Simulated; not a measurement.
# S4Nb2Sn2, r2SCAN: a self-consistent calculation at fixed positions

Program: an electronic-structure code (development build), plane waves with its own PAW datasets. The cell is strained, with displaced atoms. It was generated, and needn't be a real material.

## Input

Lengths are in Å, energies in eV and positions fractional. Keys for the starting density, mixing and convergence are left out.

```yaml
crystal:
  lattice:
    - [3.209902, -0.075052, -0.026266]
    - [-1.669948, 2.84986, -0.018198]
    - [-0.137255, -0.189054, 16.773197]
  atoms:
    - { symbol: S, position: [0.003012, 0.006427, 0.160622] }
    - { symbol: S, position: [0.98136, 0.987504, 0.662829] }
    - { symbol: S, position: [0.999061, 0.992266, 0.35031] }
    - { symbol: S, position: [0.984531, 0.946255, 0.835234] }
    - { symbol: Nb, position: [0.324881, 0.642299, 0.254492] }
    - { symbol: Nb, position: [0.625091, 0.316736, 0.746613] }
    - { symbol: Sn, position: [0.954998, 0.000626, 0.005332] }
    - { symbol: Sn, position: [0.922588, 0.961867, 0.499479] }
kpoints:
  mp_grid: { grid: [7, 6, 1], shift: [0.5, 0.5, 0.0] }
magnetization:
  spin_polarized: false
scf:
  occupations: { method: gaussian, width: 0.0598 }
  lower_state_search: "off"
hamiltonian:
  pseudopotentials: { kind: paw }
  xc: r2scan
basis:
  ecutwfc: 500
```

## Result

- Free energy: -24834.2282 eV per cell, -3104.2785 eV per atom (its zero depends on the PAW datasets)
- Energy extrapolated to zero smearing: -24834.2260 eV per cell
- Valence electrons: 78
- k-points at the start of the run: 21
- Spin: not polarised

Electrons near each atom are the smooth valence density's integral over a sphere (radii in Å: S 1.32, Nb 1.40, Sn 1.40). The spheres may overlap, only waves up to 11 Å⁻¹ are summed, and the values aren't ionic charges.

| Atom | Electrons |
|---|---|
| S 1 | 5.64 |
| S 2 | 5.82 |
| S 3 | 5.64 |
| S 4 | 5.70 |
| Nb 5 | 11.64 |
| Nb 6 | 12.01 |
| Sn 7 | 12.15 |
| Sn 8 | 12.20 |

Long-wave Fourier components of the smooth valence density, as the integral over the cell of the density times exp(-iG·r), in electrons:

| h k l | d, Å | Re | Im |
|---|---|---|---|
| 0 0 1 | 16.768 | -1.03 | -0.14 |
| 0 0 2 | 8.384 | -7.04 | -0.39 |
| 0 0 3 | 5.589 | 1.27 | -2.80 |
| 0 0 4 | 4.192 | 28.3 | -0.81 |
| 0 0 5 | 3.354 | -0.78 | -1.13 |
| 1 -1 0 | 2.843 | 19.5 | 3.34 |
| 0 1 0 | 2.809 | 17.8 | 1.87 |
| 1 -1 -1 | 2.805 | -12.2 | -0.15 |
| 1 -1 1 | 2.801 | 11.9 | 0.18 |
| 0 0 6 | 2.795 | 11.8 | -1.86 |
| 0 1 -1 | 2.781 | -9.56 | -2.78 |
| 0 1 1 | 2.760 | 9.76 | -0.54 |
| 1 0 0 | 2.731 | 15.4 | 4.91 |
| 1 0 -1 | 2.706 | 10.5 | 0.26 |

This state isn't known to be the ground state.
